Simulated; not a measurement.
# Mn2S2, r2SCAN: a self-consistent calculation at fixed positions

Program: an electronic-structure code (development build), plane waves with its own PAW datasets. The cell is a known structure type with other elements put in, at an estimated volume. It was generated, and needn't be a real material.

## Input

Lengths are in Å, energies in eV and positions fractional. Keys for the starting density, mixing and convergence are left out.

```yaml
crystal:
  lattice:
    - [5.29038442, 2.64519221, 2.64519221]
    - [2.64519221, 5.29038442, 2.64519221]
    - [2.64519221, 2.64519221, 5.29038442]
  atoms:
    - { symbol: Mn, position: [0.0, 0.0, 0.0], spin: 5.0 }
    - { symbol: Mn, position: [0.5, 0.5, 0.5], spin: -5.0 }
    - { symbol: S, position: [0.25, 0.25, 0.25] }
    - { symbol: S, position: [0.75, 0.75, 0.75] }
kpoints:
  mp_grid: { grid: [6, 6, 6], shift: [0.0, 0.0, 0.0] }
magnetization:
  spin_polarized: true
scf:
  occupations: { method: fermi_dirac, width: 0.0195 }
hamiltonian:
  pseudopotentials: { kind: paw }
  xc: r2scan
basis:
  ecutwfc: 500
```

## Result

- Free energy: -9623.8487 eV per cell, -2405.9622 eV per atom (its zero depends on the PAW datasets)
- Energy extrapolated to zero smearing: -9623.8487 eV per cell
- Valence electrons: 42
- k-points at the start of the run: 32
- Spin: collinear
- Total spin moment of the cell: about 0.0 μB

Electrons near each atom are the smooth valence density's integral over a sphere (radii in Å: Mn 1.40, S 1.32). The spheres may overlap, only waves up to 11 Å⁻¹ are summed, and the values aren't ionic charges. The spin moments are the program's own, from other spheres that don't overlap.

| Atom | Electrons | Spin moment, μB |
|---|---|---|
| Mn 1 | 13.83 | 4.39 |
| Mn 2 | 13.83 | -4.39 |
| S 3 | 5.43 | 0.00 |
| S 4 | 5.43 | 0.00 |

Long-wave Fourier components of the smooth valence density, as its integral over the cell times exp(-iG·r), in electrons:

| h k l | d, Å | Re | Im |
|---|---|---|---|
| 1 0 1 | 3.054 | 15.3 | 0.00 |
| 0 1 1 | 3.054 | 15.3 | 0.00 |
| 1 1 0 | 3.054 | 15.3 | 0.00 |
| 2 2 2 | 3.054 | 15.3 | 0.00 |
| 1 1 2 | 2.645 | 23.2 | 0.00 |
| 1 2 1 | 2.645 | 23.2 | 0.00 |
| 2 1 1 | 2.645 | 23.2 | 0.00 |
| 0 1 -1 | 1.870 | 15.2 | 0.00 |
| 1 0 -1 | 1.870 | 15.2 | 0.00 |
| 1 -1 0 | 1.870 | 15.2 | 0.00 |
| 3 2 3 | 1.870 | 15.2 | 0.00 |
| 3 3 2 | 1.870 | 15.2 | 0.00 |
| 2 3 3 | 1.870 | 15.2 | 0.00 |
| 0 0 2 | 1.595 | 11.6 | 0.00 |

This state isn't known to be the ground state.
